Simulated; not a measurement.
# Lu2Cr2O8, PBE +U: a self-consistent calculation at fixed positions

Program: an electronic-structure code (development build), plane waves with its own PAW datasets. The cell matches entry 1008142 of the Crystallography Open Database, at 1.035 times its volume per atom.

## Input

Lengths are in Å, energies in eV and positions fractional. Keys for the starting density, mixing and convergence are left out.

```yaml
crystal:
  lattice:
    - [-3.55379504, 3.55379504, 3.13555276]
    - [3.55379504, -3.55379504, 3.13555276]
    - [3.55379504, 3.55379504, -3.13555276]
  atoms:
    - { symbol: Lu, position: [0.0, 0.0, 0.0] }
    - { symbol: Lu, position: [0.75, 0.25, 0.5] }
    - { symbol: Cr, position: [0.5, 0.5, 0.0], spin: 3.0 }
    - { symbol: Cr, position: [0.25, 0.75, 0.5], spin: 3.0 }
    - { symbol: O, position: [0.514, 0.332, 0.182] }
    - { symbol: O, position: [0.082, 0.4, 0.318] }
    - { symbol: O, position: [0.15, 0.332, 0.818] }
    - { symbol: O, position: [0.082, 0.764, 0.682] }
    - { symbol: O, position: [0.236, 0.918, 0.318] }
    - { symbol: O, position: [0.668, 0.486, 0.818] }
    - { symbol: O, position: [0.6, 0.918, 0.682] }
    - { symbol: O, position: [0.668, 0.85, 0.182] }
kpoints:
  mp_grid: { grid: [4, 4, 4], shift: [0.0, 0.0, 0.0] }
magnetization:
  spin_polarized: true
scf:
  occupations: { method: tetrahedron }
hamiltonian:
  pseudopotentials: { kind: paw }
  xc: pbe
  hubbard:
    projectors: atomic
    sites:
      - { species: Cr, l: d, u_eff: 4.45 }
      - { species: O, l: p, u_eff: 6.1 }
basis:
  ecutwfc: 420
```

## Result

- Free energy: -40747.8497 eV per cell, -3395.6541 eV per atom (its zero depends on the PAW datasets)
- Valence electrons: 126
- k-points at the start of the run: 36 (the crystal's symmetry wasn't imposed)
- Spin: collinear
- Total spin moment of the cell: about 2.0 μB

Electrons near each atom are the smooth valence density's integral over a sphere (radii in Å: Lu 1.40, Cr 1.40, O 0.95). The spheres may overlap, only waves up to 11 Å⁻¹ are summed, and the values aren't ionic charges. The spin moments are the program's own, from other spheres that don't overlap.

| Atom | Electrons | Spin moment, μB |
|---|---|---|
| Lu 1 | 22.74 | 0.01 |
| Lu 2 | 22.74 | 0.01 |
| Cr 3 | 16.45 | 0.84 |
| Cr 4 | 16.45 | 0.84 |
| O 5 | 5.81 | -0.03 |
| O 6 | 5.81 | -0.03 |
| O 7 | 5.81 | -0.03 |
| O 8 | 5.81 | -0.03 |
| O 9 | 5.81 | -0.03 |
| O 10 | 5.81 | -0.03 |
| O 11 | 5.81 | -0.03 |
| O 12 | 5.81 | -0.03 |

Long-wave Fourier components of the smooth valence density, as its integral over the cell times exp(-iG·r), in electrons:

| h k l | d, Å | Re | Im |
|---|---|---|---|
| 0 1 0 | 4.702 | 7.38 | -7.38 |
| 0 1 -1 | 4.702 | 7.38 | 7.38 |
| 1 0 0 | 4.702 | 7.38 | 7.38 |
| 1 0 -1 | 4.702 | 7.38 | -7.38 |
| 1 -1 -1 | 3.554 | 64.1 | 0.00 |
| 1 -1 1 | 3.554 | 64.1 | 0.00 |
| 0 1 1 | 2.835 | 0.71 | 0.76 |
| 0 1 -2 | 2.835 | 0.71 | -0.76 |
| 1 0 1 | 2.835 | 0.71 | -0.76 |
| 1 0 -2 | 2.835 | 0.71 | 0.76 |
| 1 -2 0 | 2.835 | 0.76 | -0.71 |
| 1 -2 1 | 2.835 | 0.76 | 0.71 |
| 2 -1 0 | 2.835 | 0.76 | -0.71 |
| 2 -1 -1 | 2.835 | 0.76 | 0.71 |

This state isn't known to be the ground state.
